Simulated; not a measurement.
# S8B4Ba2, r2SCAN: a self-consistent calculation at fixed positions

Program: an electronic-structure code (development build), plane waves with its own PAW datasets. The cell is strained, with displaced atoms. It was generated, and needn't be a real material.

## Input

Lengths are in Å, energies in eV and positions fractional. Keys for the starting density, mixing and convergence are left out.

```yaml
crystal:
  lattice:
    - [6.775822, -0.00179, -0.204724]
    - [3.390025, -7.583306, -0.050162]
    - [2.372776, 0.036868, -5.833203]
  atoms:
    - { symbol: S, position: [0.278339, 0.04835, 0.76697] }
    - { symbol: S, position: [0.289905, 0.970376, 0.268461] }
    - { symbol: B, position: [0.869011, 0.72463, 0.632214] }
    - { symbol: B, position: [0.580362, 0.269923, 0.150686] }
    - { symbol: B, position: [0.456843, 0.037198, 0.935623] }
    - { symbol: B, position: [0.489139, 0.964565, 0.443424] }
    - { symbol: S, position: [0.414045, 0.296528, 0.952526] }
    - { symbol: S, position: [0.698884, 0.715729, 0.457158] }
    - { symbol: Ba, position: [0.908052, 0.292913, 0.534991] }
    - { symbol: Ba, position: [0.202598, 0.685247, 0.0399] }
    - { symbol: S, position: [0.658766, 0.110124, 0.310667] }
    - { symbol: S, position: [0.784147, 0.909223, 0.842192] }
    - { symbol: S, position: [0.154494, 0.570596, 0.570299] }
    - { symbol: S, position: [0.712369, 0.43172, 0.070445] }
kpoints:
  mp_grid: { grid: [3, 3, 3], shift: [0.5, 0.0, 0.5] }
magnetization:
  spin_polarized: false
scf:
  occupations: { method: fermi_dirac }
  lower_state_search: "off"
hamiltonian:
  pseudopotentials: { kind: paw }
  xc: r2scan
basis:
  ecutwfc: 500
```

## Result

- Free energy: -19816.0541 eV per cell, -1415.4324 eV per atom (its zero depends on the PAW datasets)
- Energy extrapolated to zero smearing: -19816.0541 eV per cell
- Valence electrons: 80
- k-points at the start of the run: 14
- Spin: not polarised

Electrons near each atom are the smooth valence density's integral over a sphere (radii in Å: S 1.32, B 1.15, Ba 1.40). The spheres may overlap, only waves up to 11 Å⁻¹ are summed, and the values aren't ionic charges.

| Atom | Electrons |
|---|---|
| S 1 | 5.59 |
| S 2 | 5.46 |
| B 3 | 3.15 |
| B 4 | 3.62 |
| B 5 | 3.05 |
| B 6 | 3.03 |
| S 7 | 5.53 |
| S 8 | 5.53 |
| Ba 9 | 7.32 |
| Ba 10 | 7.32 |
| S 11 | 5.94 |
| S 12 | 5.57 |
| S 13 | 5.54 |
| S 14 | 5.50 |

Long-wave Fourier components of the smooth valence density, as the integral over the cell of the density times exp(-iG·r), in electrons:

| h k l | d, Å | Re | Im |
|---|---|---|---|
| 0 1 0 | 7.582 | 5.31 | -1.40 |
| 0 0 1 | 5.758 | 0.54 | -0.61 |
| 1 1 0 | 5.750 | -4.26 | 3.65 |
| 1 0 0 | 5.727 | -4.70 | 1.30 |
| 1 0 1 | 5.152 | -6.88 | -0.52 |
| 1 1 1 | 5.127 | 6.86 | 2.76 |
| 0 1 -1 | 4.616 | 1.41 | -1.82 |
| 0 1 1 | 4.556 | -2.18 | -1.72 |
| 1 2 0 | 3.929 | -12.9 | -7.68 |
| 1 -1 0 | 3.906 | -11.2 | -7.04 |
| 0 2 0 | 3.791 | -0.87 | -1.75 |
| 1 -1 1 | 3.724 | -0.52 | -2.46 |
| 1 2 1 | 3.696 | -0.89 | 2.96 |
| 1 1 -1 | 3.476 | 8.60 | 12.6 |

This state isn't known to be the ground state.
